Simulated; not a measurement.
# B12F2, r2SCAN: a self-consistent calculation at fixed positions

Program: an electronic-structure code (development build), plane waves with its own PAW datasets. The cell is a known structure type with other elements put in, at an estimated volume. It was generated, and needn't be a real material.

## Input

Lengths are in Å, energies in eV and positions fractional. Keys for the starting density, mixing and convergence are left out.

```yaml
crystal:
  lattice:
    - [2.716341, 1.56828, 4.155213]
    - [-2.716341, 1.56828, 4.155213]
    - [0.0, -3.13656, 4.155213]
  atoms:
    - { symbol: B, position: [0.0, 0.337, 0.0] }
    - { symbol: B, position: [0.0, 0.0, 0.337] }
    - { symbol: B, position: [0.337, 0.0, 0.0] }
    - { symbol: B, position: [0.0, 0.663, 0.0] }
    - { symbol: B, position: [0.663, 0.0, 0.0] }
    - { symbol: B, position: [0.0, 0.0, 0.663] }
    - { symbol: F, position: [0.625, 0.625, 0.625] }
    - { symbol: F, position: [0.375, 0.375, 0.375] }
    - { symbol: B, position: [0.79, 0.334, 0.79] }
    - { symbol: B, position: [0.79, 0.79, 0.334] }
    - { symbol: B, position: [0.334, 0.79, 0.79] }
    - { symbol: B, position: [0.21, 0.666, 0.21] }
    - { symbol: B, position: [0.666, 0.21, 0.21] }
    - { symbol: B, position: [0.21, 0.21, 0.666] }
kpoints:
  mp_grid: { grid: [4, 4, 4], shift: [0.5, 0.5, 0.5] }
magnetization:
  spin_polarized: false
scf:
  occupations: { method: gaussian, width: 0.1123 }
  lower_state_search: "off"
hamiltonian:
  pseudopotentials: { kind: paw }
  xc: r2scan
basis:
  ecutwfc: 500
```

## Result

- Free energy: -3490.1584 eV per cell, -249.2970 eV per atom (its zero depends on the PAW datasets)
- Energy extrapolated to zero smearing: -3490.1572 eV per cell
- Valence electrons: 50
- k-points at the start of the run: 10
- Spin: not polarised

Electrons near each atom are the smooth valence density's integral over a sphere (radii in Å: B 1.15, F 0.96). The spheres may overlap, only waves up to 11 Å⁻¹ are summed, and the values aren't ionic charges.

| Atom | Electrons |
|---|---|
| B 1 | 3.48 |
| B 2 | 3.48 |
| B 3 | 3.48 |
| B 4 | 3.48 |
| B 5 | 3.48 |
| B 6 | 3.48 |
| F 7 | 7.07 |
| F 8 | 7.07 |
| B 9 | 3.93 |
| B 10 | 3.93 |
| B 11 | 3.93 |
| B 12 | 3.93 |
| B 13 | 3.93 |
| B 14 | 3.93 |

Long-wave Fourier components of the smooth valence density, as its integral over the cell times exp(-iG·r), in electrons:

| h k l | d, Å | Re | Im |
|---|---|---|---|
| 1 0 0 | 4.402 | -2.03 | 0.00 |
| 0 0 1 | 4.402 | -2.03 | 0.00 |
| 0 1 0 | 4.402 | -2.03 | 0.00 |
| 1 1 1 | 4.155 | 11.9 | 0.00 |
| 0 1 1 | 3.755 | 1.80 | 0.00 |
| 1 0 1 | 3.755 | 1.80 | 0.00 |
| 1 1 0 | 3.755 | 1.80 | 0.00 |
| 0 1 -1 | 2.716 | 7.30 | 0.00 |
| 1 0 -1 | 2.716 | 7.30 | 0.00 |
| 1 -1 0 | 2.716 | 7.30 | 0.00 |
| 1 1 2 | 2.598 | -13.8 | 0.00 |
| 1 2 1 | 2.598 | -13.8 | 0.00 |
| 2 1 1 | 2.598 | -13.8 | 0.00 |
| 1 -1 1 | 2.312 | -10.6 | 0.00 |

This state isn't known to be the ground state.
